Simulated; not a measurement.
# H3PdEu, PBE: a self-consistent calculation at fixed positions

Program: an electronic-structure code (development build), plane waves with its own PAW datasets. The cell is a crystal's, with a point defect. It was generated, and needn't be a real material.

## Input

Lengths are in Å, energies in eV and positions fractional. Keys for the starting density, mixing and convergence are left out.

```yaml
crystal:
  lattice:
    - [3.852227, -0.04149, 0.001447]
    - [-0.04149, 3.863311, 0.014067]
    - [0.001447, 0.014067, 3.913769]
  atoms:
    - { symbol: H, position: [0.955432, 0.97113, 0.028973] }
    - { symbol: H, position: [0.444381, 0.037552, 0.000243] }
    - { symbol: Pd, position: [0.996806, 0.496705, 0.998826] }
    - { symbol: H, position: [0.984466, 0.020342, 0.492595] }
    - { symbol: Eu, position: [0.523458, 0.516036, 0.511261] }
kpoints:
  mp_grid: { grid: [5, 5, 5], shift: [0.0, 0.5, 0.5] }
magnetization:
  spin_polarized: false
scf:
  occupations: { method: gaussian, width: 0.1131 }
  lower_state_search: "off"
hamiltonian:
  pseudopotentials: { kind: paw }
  xc: pbe
basis:
  ecutwfc: 420
```

## Result

- Free energy: -15778.7297 eV per cell, -3155.7459 eV per atom (its zero depends on the PAW datasets)
- Energy extrapolated to zero smearing: -15778.6432 eV per cell
- Valence electrons: 38
- k-points at the start of the run: 63
- Spin: not polarised

Electrons near each atom are the smooth valence density's integral over a sphere (radii in Å: H 0.66, Pd 1.40, Eu 1.40). The spheres may overlap, only waves up to 11 Å⁻¹ are summed, and the values aren't ionic charges.

| Atom | Electrons |
|---|---|
| H 1 | 0.55 |
| H 2 | 0.55 |
| Pd 3 | 17.44 |
| H 4 | 0.57 |
| Eu 5 | 14.86 |

Long-wave Fourier components of the smooth valence density, as its integral over the cell times exp(-iG·r), in electrons:

| h k l | d, Å | Re | Im |
|---|---|---|---|
| 0 0 1 | 3.914 | 2.89 | 0.77 |
| 0 1 0 | 3.863 | -23.0 | 0.76 |
| 1 0 0 | 3.852 | 3.02 | 2.04 |
| 0 1 1 | 2.759 | -1.52 | -1.87 |
| 1 -1 0 | 2.757 | -1.27 | -0.63 |
| 1 0 1 | 2.746 | 18.7 | -1.86 |
| 1 0 -1 | 2.744 | 18.8 | -0.54 |
| 0 1 -1 | 2.739 | -1.43 | -0.20 |
| 1 1 0 | 2.699 | -1.65 | -2.35 |
| 1 -1 -1 | 2.259 | -16.4 | -0.43 |
| 1 -1 1 | 2.249 | -16.2 | 0.24 |
| 1 1 1 | 2.228 | -15.8 | 1.87 |
| 1 1 -1 | 2.216 | -16.0 | 1.22 |
| 0 0 2 | 1.957 | 13.8 | -0.78 |

This state isn't known to be the ground state.
